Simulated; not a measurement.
# Na2N4P2, r2SCAN: a self-consistent calculation at fixed positions

Program: an electronic-structure code (development build), plane waves with its own PAW datasets. The cell is disordered. It was generated, and needn't be a real material.

## Input

Lengths are in Å, energies in eV and positions fractional. Keys for the starting density, mixing and convergence are left out.

```yaml
crystal:
  lattice:
    - [4.209901, 1.0859, 0.608544]
    - [-0.496058, 4.350999, 0.448808]
    - [1.500236, -0.119309, 4.996348]
  atoms:
    - { symbol: Na, position: [0.020617, 0.8047, 0.166125] }
    - { symbol: Na, position: [0.510446, 0.202291, 0.748648] }
    - { symbol: "N", position: [0.611336, 0.718124, 0.935112] }
    - { symbol: "N", position: [0.789197, 0.361896, 0.027351] }
    - { symbol: "N", position: [0.45465, 0.559358, 0.311936] }
    - { symbol: "N", position: [0.967358, 0.304337, 0.337471] }
    - { symbol: P, position: [0.029908, 0.513167, 0.638155] }
    - { symbol: P, position: [0.432936, 0.110826, 0.263485] }
kpoints:
  mp_grid: { grid: [5, 4, 4], shift: [0.0, 0.5, 0.0] }
magnetization:
  spin_polarized: false
scf:
  occupations: { method: fermi_dirac }
  lower_state_search: "off"
hamiltonian:
  pseudopotentials: { kind: paw }
  xc: r2scan
basis:
  ecutwfc: 500
```

## Result

- Free energy: -6024.5228 eV per cell, -753.0653 eV per atom (its zero depends on the PAW datasets)
- Energy extrapolated to zero smearing: -6024.4929 eV per cell
- Valence electrons: 48
- k-points at the start of the run: 40
- Spin: not polarised

Electrons near each atom are the smooth valence density's integral over a sphere (radii in Å: Na 1.40, N 1.02, P 1.39). The spheres may overlap, only waves up to 11 Å⁻¹ are summed, and the values aren't ionic charges.

| Atom | Electrons |
|---|---|
| Na 1 | 8.66 |
| Na 2 | 8.62 |
| N 3 | 4.71 |
| N 4 | 4.77 |
| N 5 | 4.78 |
| N 6 | 4.74 |
| P 7 | 5.02 |
| P 8 | 4.86 |

Long-wave Fourier components of the smooth valence density, as the integral over the cell of the density times exp(-iG·r), in electrons:

| h k l | d, Å | Re | Im |
|---|---|---|---|
| 0 0 1 | 4.775 | 5.55 | -6.38 |
| 0 1 0 | 4.351 | -4.58 | -3.19 |
| 1 0 0 | 3.975 | -1.85 | 4.03 |
| 1 0 1 | 3.927 | -2.76 | -4.56 |
| 0 1 -1 | 3.248 | -5.98 | 4.04 |
| 0 1 1 | 3.185 | 8.57 | 6.32 |
| 1 1 0 | 3.174 | 1.21 | 4.18 |
| 1 1 1 | 3.120 | -1.61 | -8.35 |
| 1 -1 1 | 2.746 | 3.22 | -7.88 |
| 1 -1 0 | 2.742 | -2.49 | -7.83 |
| 1 0 -1 | 2.587 | 2.77 | 14.8 |
| 1 0 2 | 2.547 | 2.26 | -3.24 |
| 0 0 2 | 2.388 | -8.69 | -0.53 |
| 1 1 -1 | 2.335 | 4.32 | 6.08 |

This state isn't known to be the ground state.
